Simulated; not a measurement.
# Cs2MoBr6Na, PBE: a self-consistent calculation at fixed positions

Program: an electronic-structure code (development build), plane waves with its own PAW datasets. The cell is a known structure type with other elements put in, then strained and with its atoms displaced. It was generated, and needn't be a real material.

## Input

Lengths are in Å, energies in eV and positions fractional. Keys for the starting density, mixing and convergence are left out.

```yaml
crystal:
  lattice:
    - [0.002917, 5.378226, 5.317709]
    - [5.399106, -0.031825, 5.352452]
    - [5.41547, 5.429332, -0.048189]
  atoms:
    - { symbol: Cs, position: [0.730331, 0.754648, 0.743268] }
    - { symbol: Cs, position: [0.224565, 0.261714, 0.271251] }
    - { symbol: Mo, position: [0.471461, 0.513138, 0.513948] }
    - { symbol: Br, position: [0.277392, 0.762219, 0.712069] }
    - { symbol: Br, position: [0.717769, 0.302616, 0.738072] }
    - { symbol: Br, position: [0.740245, 0.268321, 0.25872] }
    - { symbol: Br, position: [0.283134, 0.721006, 0.243268] }
    - { symbol: Br, position: [0.691881, 0.761977, 0.288734] }
    - { symbol: Br, position: [0.274496, 0.281328, 0.700297] }
    - { symbol: Na, position: [0.99014, 0.960112, 0.009698] }
kpoints:
  mp_grid: { grid: [3, 3, 3], shift: [0.0, 0.0, 0.0] }
magnetization:
  spin_polarized: false
scf:
  occupations: { method: fermi_dirac }
  lower_state_search: "off"
hamiltonian:
  pseudopotentials: { kind: paw }
  xc: pbe
basis:
  ecutwfc: 420
```

## Result

- Free energy: -34493.8776 eV per cell, -3449.3878 eV per atom (its zero depends on the PAW datasets)
- Energy extrapolated to zero smearing: -34493.7043 eV per cell
- Valence electrons: 83
- k-points at the start of the run: 14
- Spin: not polarised

Electrons near each atom are the smooth valence density's integral over a sphere (radii in Å: Cs 1.40, Mo 1.40, Br 1.40, Na 1.40). The spheres may overlap, only waves up to 11 Å⁻¹ are summed, and the values aren't ionic charges.

| Atom | Electrons |
|---|---|
| Cs 1 | 6.69 |
| Cs 2 | 6.69 |
| Mo 3 | 12.76 |
| Br 4 | 6.22 |
| Br 5 | 6.15 |
| Br 6 | 6.10 |
| Br 7 | 6.17 |
| Br 8 | 6.20 |
| Br 9 | 6.26 |
| Na 10 | 8.28 |

Long-wave Fourier components of the smooth valence density, as its integral over the cell times exp(-iG·r), in electrons:

| h k l | d, Å | Re | Im |
|---|---|---|---|
| 0 0 1 | 6.274 | -10.0 | 0.22 |
| 0 1 0 | 6.249 | -8.17 | 3.31 |
| 1 1 1 | 6.199 | -3.48 | 1.97 |
| 1 0 0 | 6.195 | -10.0 | -1.69 |
| 1 0 1 | 5.419 | 17.8 | 1.17 |
| 0 1 1 | 5.406 | 17.0 | -0.45 |
| 1 1 0 | 5.359 | 17.6 | 0.30 |
| 0 1 -1 | 3.840 | 17.6 | 3.12 |
| 1 1 2 | 3.834 | 16.8 | 0.31 |
| 1 -1 0 | 3.821 | 17.1 | 3.84 |
| 1 0 -1 | 3.810 | 17.9 | 5.20 |
| 1 2 1 | 3.801 | 16.0 | 4.37 |
| 2 1 1 | 3.781 | 16.8 | 4.01 |
| 1 0 2 | 3.282 | -1.94 | -0.71 |

This state isn't known to be the ground state.
